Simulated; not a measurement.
# P6Sr2SbBi, r2SCAN: a self-consistent calculation at fixed positions

Program: an electronic-structure code (development build), plane waves with its own PAW datasets. The cell is a known structure type with other elements put in, at an estimated volume. It was generated, and needn't be a real material.

## Input

Lengths are in Å, energies in eV and positions fractional. Keys for the starting density, mixing and convergence are left out.

```yaml
crystal:
  lattice:
    - [6.551581, 0.0, 0.0]
    - [3.25815, 5.683983, 0.0]
    - [3.25815, 1.887852, 5.361315]
  atoms:
    - { symbol: P, position: [0.2319, 0.2984, 0.7271] }
    - { symbol: P, position: [0.7271, 0.2319, 0.2984] }
    - { symbol: P, position: [0.2984, 0.7271, 0.2319] }
    - { symbol: P, position: [0.7681, 0.7016, 0.2729] }
    - { symbol: P, position: [0.2729, 0.7681, 0.7016] }
    - { symbol: P, position: [0.7016, 0.2729, 0.7681] }
    - { symbol: Sr, position: [0.2566, 0.2566, 0.2566] }
    - { symbol: Sr, position: [0.7434, 0.7434, 0.7434] }
    - { symbol: Sb, position: [0.5, 0.5, 0.5] }
    - { symbol: Bi, position: [0.0, 0.0, 0.0] }
kpoints:
  mp_grid: { grid: [4, 4, 4], shift: [0.0, 0.0, 0.0] }
magnetization:
  spin_polarized: false
scf:
  occupations: { method: cold, width: 0.2137 }
  lower_state_search: "off"
hamiltonian:
  pseudopotentials: { kind: paw }
  xc: r2scan
basis:
  ecutwfc: 500
```

## Result

- Free energy: -30565.5092 eV per cell, -3056.5509 eV per atom (its zero depends on the PAW datasets)
- Energy extrapolated to zero smearing: -30565.5073 eV per cell
- Valence electrons: 80
- k-points at the start of the run: 14
- Spin: not polarised

Electrons near each atom are the smooth valence density's integral over a sphere (radii in Å: P 1.39, Sr 1.40, Sb 1.40, Bi 1.40). The spheres may overlap, only waves up to 11 Å⁻¹ are summed, and the values aren't ionic charges.

| Atom | Electrons |
|---|---|
| P 1 | 4.88 |
| P 2 | 4.88 |
| P 3 | 4.88 |
| P 4 | 4.88 |
| P 5 | 4.88 |
| P 6 | 4.88 |
| Sr 7 | 8.05 |
| Sr 8 | 8.05 |
| Sb 9 | 14.60 |
| Bi 10 | 13.27 |

Long-wave Fourier components of the smooth valence density, as its integral over the cell times exp(-iG·r), in electrons:

| h k l | d, Å | Re | Im |
|---|---|---|---|
| 1 0 0 | 5.361 | -3.52 | 0.00 |
| 0 1 0 | 5.361 | -3.52 | 0.00 |
| 0 0 1 | 5.361 | -3.52 | 0.00 |
| 1 1 1 | 5.342 | 0.40 | 0.00 |
| 1 1 0 | 4.639 | 15.4 | 0.00 |
| 0 1 1 | 4.639 | 15.4 | 0.00 |
| 1 0 1 | 4.639 | 15.4 | 0.00 |
| 1 0 -1 | 3.285 | 23.9 | 0.00 |
| 1 -1 0 | 3.285 | 23.9 | 0.00 |
| 0 1 -1 | 3.285 | 23.9 | 0.00 |
| 1 2 1 | 3.276 | 23.9 | 0.00 |
| 2 1 1 | 3.276 | 23.9 | 0.00 |
| 1 1 2 | 3.276 | 23.9 | 0.00 |
| 1 -1 -1 | 2.801 | -1.19 | 0.00 |

This state isn't known to be the ground state.
